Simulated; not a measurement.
# Ag2Se4Ir2, r2SCAN: a self-consistent calculation at fixed positions

Program: an electronic-structure code (development build), plane waves with its own PAW datasets. The cell is a known structure type with other elements put in, then strained and with its atoms displaced. It was generated, and needn't be a real material.

## Input

Lengths are in Å, energies in eV and positions fractional. Keys for the starting density, mixing and convergence are left out.

```yaml
crystal:
  lattice:
    - [-0.002837, 6.065633, 0.013474]
    - [6.076277, -0.002837, -0.003687]
    - [3.040047, 3.019238, -5.454729]
  atoms:
    - { symbol: Ag, position: [0.983249, 0.95707, 0.053327] }
    - { symbol: Ag, position: [0.782565, 0.263455, 0.491662] }
    - { symbol: Se, position: [0.386232, 0.400639, 0.730348] }
    - { symbol: Se, position: [0.609128, 0.130831, 0.241601] }
    - { symbol: Se, position: [0.891452, 0.858884, 0.742244] }
    - { symbol: Se, position: [0.111142, 0.587492, 0.293947] }
    - { symbol: Ir, position: [0.477269, 0.50088, 0.989973] }
    - { symbol: Ir, position: [0.254479, 0.753271, 0.497231] }
kpoints:
  mp_grid: { grid: [4, 4, 4], shift: [0.0, 0.5, 0.5] }
magnetization:
  spin_polarized: false
scf:
  occupations: { method: fermi_dirac, width: 0.0244 }
  lower_state_search: "off"
hamiltonian:
  pseudopotentials: { kind: paw }
  xc: r2scan
basis:
  ecutwfc: 500
```

## Result

- Free energy: -61015.8730 eV per cell, -7626.9841 eV per atom (its zero depends on the PAW datasets)
- Energy extrapolated to zero smearing: -61015.8683 eV per cell
- Valence electrons: 136
- k-points at the start of the run: 32
- Spin: not polarised

Electrons near each atom are the smooth valence density's integral over a sphere (radii in Å: Ag 1.40, Se 1.40, Ir 1.40). The spheres may overlap, only waves up to 11 Å⁻¹ are summed, and the values aren't ionic charges.

| Atom | Electrons |
|---|---|
| Ag 1 | 18.04 |
| Ag 2 | 18.24 |
| Se 3 | 15.14 |
| Se 4 | 15.06 |
| Se 5 | 15.06 |
| Se 6 | 15.35 |
| Ir 7 | 15.77 |
| Ir 8 | 15.92 |

Long-wave Fourier components of the smooth valence density, as its integral over the cell times exp(-iG·r), in electrons:

| h k l | d, Å | Re | Im |
|---|---|---|---|
| 0 0 1 | 5.460 | -6.37 | -5.24 |
| 1 0 0 | 5.312 | 5.53 | 1.23 |
| 0 1 1 | 5.312 | 1.58 | -2.10 |
| 0 1 0 | 5.307 | -4.25 | 1.94 |
| 1 0 1 | 5.292 | -2.38 | -4.27 |
| 1 -1 0 | 4.295 | -0.28 | 0.00 |
| 1 1 1 | 4.291 | 0.20 | 10.1 |
| 1 -1 -1 | 3.382 | 48.0 | -45.4 |
| 1 1 0 | 3.377 | 45.9 | 47.6 |
| 1 1 2 | 3.370 | 48.5 | -49.6 |
| 1 -1 1 | 3.369 | 49.2 | 39.7 |
| 1 0 -1 | 3.127 | -3.86 | 4.59 |
| 0 1 2 | 3.124 | -0.42 | -12.5 |
| 0 1 -1 | 3.121 | 10.3 | 9.46 |

This state isn't known to be the ground state.
